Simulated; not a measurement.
# TiSb, PBE0: a self-consistent calculation at fixed positions

Program: an electronic-structure code (development build), plane waves with its own PAW datasets. The cell is a known structure type with other elements put in, at an estimated volume. It was generated, and needn't be a real material.

## Input

Lengths are in Å, energies in eV and positions fractional. Keys for the starting density, mixing and convergence are left out.

```yaml
crystal:
  lattice:
    - [0.0, 2.970612, 2.970612]
    - [2.970612, 0.0, 2.970612]
    - [2.970612, 2.970612, 0.0]
  atoms:
    - { symbol: Ti, position: [0.0, 0.0, 0.0], spin: 1.0 }
    - { symbol: Sb, position: [0.25, 0.25, 0.25] }
kpoints:
  mp_grid: { grid: [5, 5, 5], shift: [0, 0, 0] }
magnetization:
  spin_polarized: true
scf:
  occupations: { method: fermi_dirac }
hamiltonian:
  pseudopotentials: { kind: paw }
  xc: pbe0
basis:
  ecutwfc: 420
```

## Result

- Free energy: -8986.5022 eV per cell, -4493.2511 eV per atom (its zero depends on the PAW datasets)
- Energy extrapolated to zero smearing: -8986.5009 eV per cell
- Valence electrons: 27
- k-points at the start of the run: 10
- Spin: collinear
- Total spin moment of the cell: about 1.0 μB

Electrons near each atom are the smooth valence density's integral over a sphere (radii in Å: Ti 1.40, Sb 1.40). The spheres may overlap, only waves up to 11 Å⁻¹ are summed, and the values aren't ionic charges. The spin moments are the program's own, from other spheres that don't overlap.

| Atom | Electrons | Spin moment, μB |
|---|---|---|
| Ti 1 | 10.94 | 0.91 |
| Sb 2 | 13.56 | -0.08 |

Long-wave Fourier components of the smooth valence density, as its integral over the cell times exp(-iG·r), in electrons:

| h k l | d, Å | Re | Im |
|---|---|---|---|
| 0 0 1 | 3.430 | 7.94 | -9.95 |
| 0 1 0 | 3.430 | 7.94 | -9.95 |
| 1 0 0 | 3.430 | 7.94 | -9.95 |
| 1 1 1 | 3.430 | 7.94 | 9.95 |
| 0 1 1 | 2.971 | -1.62 | 0.00 |
| 1 0 1 | 2.971 | -1.68 | 0.00 |
| 1 1 0 | 2.971 | -1.62 | 0.00 |
| 0 1 -1 | 2.100 | 11.3 | 0.00 |
| 1 0 -1 | 2.100 | 11.4 | 0.00 |
| 1 1 2 | 2.100 | 11.3 | 0.00 |
| 1 2 1 | 2.100 | 11.4 | 0.00 |
| 1 -1 0 | 2.100 | 11.3 | 0.00 |
| 2 1 1 | 2.100 | 11.3 | 0.00 |
| 0 1 2 | 1.791 | 4.16 | 4.97 |

This state isn't known to be the ground state.
